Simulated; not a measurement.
# Pd4Ni4Eu4, r2SCAN: a self-consistent calculation at fixed positions

Program: an electronic-structure code (development build), plane waves with its own PAW datasets. The cell is a known structure type with other elements put in, then strained and with its atoms displaced. It was generated, and needn't be a real material.

## Input

Lengths are in Å, energies in eV and positions fractional. Keys for the starting density, mixing and convergence are left out.

```yaml
crystal:
  lattice:
    - [7.395137, -0.065398, 0.028814]
    - [-0.03906, 4.06778, 0.095574]
    - [0.032881, 0.182606, 8.141976]
  atoms:
    - { symbol: Pd, position: [0.140948, 0.274194, 0.033398] }
    - { symbol: Pd, position: [0.350893, 0.741754, 0.55794] }
    - { symbol: Pd, position: [0.635363, 0.227888, 0.460349] }
    - { symbol: Pd, position: [0.85497, 0.765551, 0.937594] }
    - { symbol: Ni, position: [0.255267, 0.238898, 0.366483] }
    - { symbol: Ni, position: [0.233859, 0.745544, 0.872441] }
    - { symbol: Ni, position: [0.775246, 0.253458, 0.125579] }
    - { symbol: Ni, position: [0.717753, 0.749931, 0.61481] }
    - { symbol: Eu, position: [0.046144, 0.253153, 0.670525] }
    - { symbol: Eu, position: [0.459284, 0.783526, 0.169743] }
    - { symbol: Eu, position: [0.530425, 0.260781, 0.842336] }
    - { symbol: Eu, position: [0.959936, 0.738039, 0.319826] }
kpoints:
  mp_grid: { grid: [3, 5, 3], shift: [0.5, 0.0, 0.5] }
magnetization:
  spin_polarized: false
scf:
  occupations: { method: fermi_dirac }
  lower_state_search: standard
hamiltonian:
  pseudopotentials: { kind: paw }
  xc: r2scan
basis:
  ecutwfc: 500
```

## Result

- Free energy: -86418.7891 eV per cell, -7201.5658 eV per atom (its zero depends on the PAW datasets)
- Energy extrapolated to zero smearing: -86418.5012 eV per cell
- Valence electrons: 212
- k-points at the start of the run: 23
- Spin: not polarised

Electrons near each atom are the smooth valence density's integral over a sphere (radii in Å: Pd 1.40, Ni 1.38, Eu 1.40). The spheres may overlap, only waves up to 11 Å⁻¹ are summed, and the values aren't ionic charges.

| Atom | Electrons |
|---|---|
| Pd 1 | 17.30 |
| Pd 2 | 17.25 |
| Pd 3 | 17.26 |
| Pd 4 | 17.24 |
| Ni 5 | 17.48 |
| Ni 6 | 17.64 |
| Ni 7 | 17.50 |
| Ni 8 | 17.57 |
| Eu 9 | 14.69 |
| Eu 10 | 14.69 |
| Eu 11 | 14.69 |
| Eu 12 | 14.67 |

Long-wave Fourier components of the smooth valence density, as its integral over the cell times exp(-iG·r), in electrons:

| h k l | d, Å | Re | Im |
|---|---|---|---|
| 0 0 1 | 8.135 | 1.62 | 2.48 |
| 1 0 0 | 7.394 | -0.02 | -2.62 |
| 1 0 1 | 5.495 | 19.1 | -2.62 |
| 1 0 -1 | 5.448 | 15.4 | 0.83 |
| 0 0 2 | 4.068 | 20.2 | 1.60 |
| 0 1 0 | 4.064 | 1.33 | -0.04 |
| 0 1 1 | 3.704 | -21.0 | -4.65 |
| 2 0 0 | 3.697 | -29.8 | -3.31 |
| 1 -1 0 | 3.590 | -2.88 | 4.95 |
| 1 0 2 | 3.577 | 22.6 | 6.61 |
| 0 1 -1 | 3.571 | 17.2 | 0.87 |
| 1 0 -2 | 3.551 | -28.7 | -0.20 |
| 1 1 0 | 3.534 | -4.89 | 0.43 |
| 2 0 1 | 3.377 | 13.8 | 5.21 |

This state isn't known to be the ground state.
